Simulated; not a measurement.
# CaSnB2O5F, PBE: a self-consistent calculation at fixed positions

Program: an electronic-structure code (development build), plane waves with its own PAW datasets. The cell is a crystal's, with a point defect. It was generated, and needn't be a real material.

## Input

Lengths are in Å, energies in eV and positions fractional. Keys for the starting density, mixing and convergence are left out.

```yaml
crystal:
  lattice:
    - [2.456246, 4.341611, -0.041453]
    - [-2.430418, 4.3267, 0.011795]
    - [-2.497778, 1.418366, 5.297523]
  atoms:
    - { symbol: Ca, position: [0.016446, 0.002357, 0.982401] }
    - { symbol: Sn, position: [0.483223, 0.071936, 0.455111] }
    - { symbol: B, position: [0.236255, 0.522356, 0.704088] }
    - { symbol: B, position: [0.766784, 0.514009, 0.284095] }
    - { symbol: O, position: [0.486882, 0.230381, 0.727926] }
    - { symbol: F, position: [0.226124, 0.805191, 0.718429] }
    - { symbol: O, position: [0.947425, 0.527165, 0.705538] }
    - { symbol: O, position: [0.505999, 0.766052, 0.283993] }
    - { symbol: O, position: [0.704627, 0.211375, 0.301981] }
    - { symbol: O, position: [0.071349, 0.472825, 0.275283] }
kpoints:
  mp_grid: { grid: [5, 5, 4], shift: [0.5, 0.0, 0.0] }
magnetization:
  spin_polarized: false
scf:
  occupations: { method: fermi_dirac }
hamiltonian:
  pseudopotentials: { kind: paw }
  xc: pbe
total_charge: -1
basis:
  ecutwfc: 420
```

## Result

- Free energy: -11789.8079 eV per cell, -1178.9808 eV per atom (its zero depends on the PAW datasets)
- Energy extrapolated to zero smearing: -11789.7877 eV per cell
- Valence electrons: 68
- k-points at the start of the run: 51
- Spin: not polarised

Electrons near each atom are the smooth valence density's integral over a sphere (radii in Å: Ca 1.40, Sn 1.40, B 1.15, O 0.95, F 0.96). The spheres may overlap, only waves up to 11 Å⁻¹ are summed, and the values aren't ionic charges.

| Atom | Electrons |
|---|---|
| Ca 1 | 8.64 |
| Sn 2 | 13.92 |
| B 3 | 5.50 |
| B 4 | 5.01 |
| O 5 | 6.02 |
| F 6 | 6.87 |
| O 7 | 5.87 |
| O 8 | 6.04 |
| O 9 | 6.00 |
| O 10 | 6.01 |

Long-wave Fourier components of the smooth valence density, as its integral over the cell times exp(-iG·r), in electrons:

| h k l | d, Å | Re | Im |
|---|---|---|---|
| 0 0 1 | 5.275 | -11.5 | -1.22 |
| 1 1 0 | 4.187 | -4.46 | 4.50 |
| 0 1 1 | 4.117 | -2.96 | 3.37 |
| 1 0 0 | 4.097 | -4.15 | -3.53 |
| 1 0 -1 | 3.792 | 5.62 | -5.64 |
| 1 1 1 | 3.790 | 9.05 | 0.56 |
| 0 1 0 | 3.717 | 6.46 | -3.11 |
| 1 1 -1 | 2.932 | 17.6 | -7.44 |
| 0 1 2 | 2.917 | 22.0 | 1.98 |
| 1 0 1 | 2.869 | 21.3 | 4.66 |
| 0 0 2 | 2.637 | -13.8 | 5.01 |
| 1 0 -2 | 2.570 | 3.18 | 5.96 |
| 1 1 2 | 2.548 | 0.40 | -1.30 |
| 0 1 -1 | 2.518 | 2.42 | 3.00 |

This state isn't known to be the ground state.
